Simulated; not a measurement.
# SmTe6Ba2Re, r2SCAN: a self-consistent calculation at fixed positions

Program: an electronic-structure code (development build), plane waves with its own PAW datasets. The cell is a known structure type with other elements put in, at an estimated volume. It was generated, and needn't be a real material.

## Input

Lengths are in Å, energies in eV and positions fractional. Keys for the starting density, mixing and convergence are left out.

```yaml
crystal:
  lattice:
    - [0.0, 5.320318, 5.320318]
    - [5.320318, 0.0, 5.320318]
    - [5.320318, 5.320318, 0.0]
  atoms:
    - { symbol: Sm, position: [0.5, 0.5, 0.5] }
    - { symbol: Te, position: [0.75, 0.25, 0.25] }
    - { symbol: Te, position: [0.25, 0.75, 0.25] }
    - { symbol: Te, position: [0.25, 0.75, 0.75] }
    - { symbol: Te, position: [0.75, 0.25, 0.75] }
    - { symbol: Te, position: [0.25, 0.25, 0.75] }
    - { symbol: Te, position: [0.75, 0.75, 0.25] }
    - { symbol: Ba, position: [0.25, 0.25, 0.25] }
    - { symbol: Ba, position: [0.75, 0.75, 0.75] }
    - { symbol: Re, position: [0.0, 0.0, 0.0] }
kpoints:
  mp_grid: { grid: [3, 3, 3], shift: [0.0, 0.0, 0.0] }
magnetization:
  spin_polarized: false
scf:
  occupations: { method: fermi_dirac }
  lower_state_search: standard
hamiltonian:
  pseudopotentials: { kind: paw }
  xc: r2scan
basis:
  ecutwfc: 500
```

## Result

- Free energy: -73038.9307 eV per cell, -7303.8931 eV per atom (its zero depends on the PAW datasets)
- Energy extrapolated to zero smearing: -73038.7821 eV per cell
- Valence electrons: 147
- k-points at the start of the run: 14 (the crystal's symmetry wasn't imposed)
- Spin: not polarised

Electrons near each atom are the smooth valence density's integral over a sphere (radii in Å: Sm 1.40, Te 1.40, Ba 1.40, Re 1.40). The spheres may overlap, only waves up to 11 Å⁻¹ are summed, and the values aren't ionic charges.

| Atom | Electrons |
|---|---|
| Sm 1 | 14.35 |
| Te 2 | 14.31 |
| Te 3 | 14.31 |
| Te 4 | 14.31 |
| Te 5 | 14.31 |
| Te 6 | 14.31 |
| Te 7 | 14.31 |
| Ba 8 | 7.29 |
| Ba 9 | 7.29 |
| Re 10 | 13.69 |

Long-wave Fourier components of the smooth valence density, as its integral over the cell times exp(-iG·r), in electrons:

| h k l | d, Å | Re | Im |
|---|---|---|---|
| 0 0 1 | 6.143 | -0.68 | 0.00 |
| 0 1 0 | 6.143 | -0.68 | 0.00 |
| 1 0 0 | 6.143 | -0.68 | 0.00 |
| 1 1 1 | 6.143 | -0.68 | 0.00 |
| 0 1 1 | 5.320 | 38.2 | 0.00 |
| 1 0 1 | 5.320 | 38.2 | 0.00 |
| 1 1 0 | 5.320 | 38.2 | 0.00 |
| 0 1 -1 | 3.762 | 7.64 | 0.00 |
| 1 0 -1 | 3.762 | 7.64 | 0.00 |
| 1 1 2 | 3.762 | 7.64 | 0.00 |
| 1 2 1 | 3.762 | 7.64 | 0.00 |
| 1 -1 0 | 3.762 | 7.64 | 0.00 |
| 2 1 1 | 3.762 | 7.64 | 0.00 |
| 0 1 2 | 3.208 | -0.36 | 0.00 |

This state isn't known to be the ground state.
